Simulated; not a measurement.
# MnSb2O6, a composed functional: a self-consistent calculation at fixed positions

Program: an electronic-structure code (development build), plane waves with its own PAW datasets. The cell is strained, with displaced atoms. It was generated, and needn't be a real material.

## Input

Lengths are in Å, energies in eV and positions fractional. Keys for the starting density, mixing and convergence are left out.

```yaml
crystal:
  lattice:
    - [5.025363, -0.015702, -0.043895]
    - [-2.526275, 4.327803, 0.007529]
    - [-0.039311, -0.01491, 4.655202]
  atoms:
    - { symbol: Mn, position: [0.011833, 0.015726, 0.98898] }
    - { symbol: Sb, position: [0.320096, 0.679939, 0.559454] }
    - { symbol: Sb, position: [0.623108, 0.302419, 0.528764] }
    - { symbol: O, position: [0.36053, 0.013088, 0.223044] }
    - { symbol: O, position: [0.988088, 0.347189, 0.318185] }
    - { symbol: O, position: [0.646635, 0.629146, 0.282538] }
    - { symbol: O, position: [0.008266, 0.638136, 0.703424] }
    - { symbol: O, position: [0.67639, 0.010657, 0.696682] }
    - { symbol: O, position: [0.360048, 0.329638, 0.733417] }
kpoints:
  mp_grid: { grid: [4, 4, 4], shift: [0.5, 0.0, 0.5] }
magnetization:
  spin_polarized: false
scf:
  occupations: { method: cold, width: 0.0673 }
  lower_state_search: "off"
hamiltonian:
  pseudopotentials: { kind: paw }
  xc:
    exchange: { pbe: { weight: 1.0, kappa: 0.993, mu: 0.1202 } }
    correlation: pbesol
basis:
  ecutwfc: 420
```

## Result

- Free energy: -20033.2275 eV per cell, -2225.9142 eV per atom (its zero depends on the PAW datasets)
- Energy extrapolated to zero smearing: -20033.2286 eV per cell
- Valence electrons: 81
- k-points at the start of the run: 32
- Spin: not polarised

Electrons near each atom are the smooth valence density's integral over a sphere (radii in Å: Mn 1.40, Sb 1.40, O 0.95). The spheres may overlap, only waves up to 11 Å⁻¹ are summed, and the values aren't ionic charges.

| Atom | Electrons |
|---|---|
| Mn 1 | 14.26 |
| Sb 2 | 14.93 |
| Sb 3 | 15.18 |
| O 4 | 5.68 |
| O 5 | 5.75 |
| O 6 | 5.67 |
| O 7 | 6.07 |
| O 8 | 5.98 |
| O 9 | 5.97 |

Long-wave Fourier components of the smooth valence density, as its integral over the cell times exp(-iG·r), in electrons:

| h k l | d, Å | Re | Im |
|---|---|---|---|
| 0 0 1 | 4.655 | -15.6 | 6.88 |
| 1 -1 0 | 4.356 | -1.71 | -2.26 |
| 1 0 0 | 4.332 | -2.06 | -2.22 |
| 0 1 0 | 4.320 | 1.79 | -3.55 |
| 1 0 -1 | 3.200 | 16.3 | -0.98 |
| 1 -1 -1 | 3.199 | 22.7 | 1.53 |
| 0 1 -1 | 3.177 | 20.1 | 0.94 |
| 1 -1 1 | 3.162 | 19.1 | -2.51 |
| 0 1 1 | 3.156 | 18.1 | -0.80 |
| 1 0 1 | 3.143 | 20.5 | -2.62 |
| 2 -1 0 | 2.512 | 9.71 | 5.38 |
| 1 -2 0 | 2.506 | 14.0 | 3.46 |
| 1 1 0 | 2.492 | 12.4 | 2.27 |
| 0 0 2 | 2.327 | 1.98 | -8.16 |

This state isn't known to be the ground state.
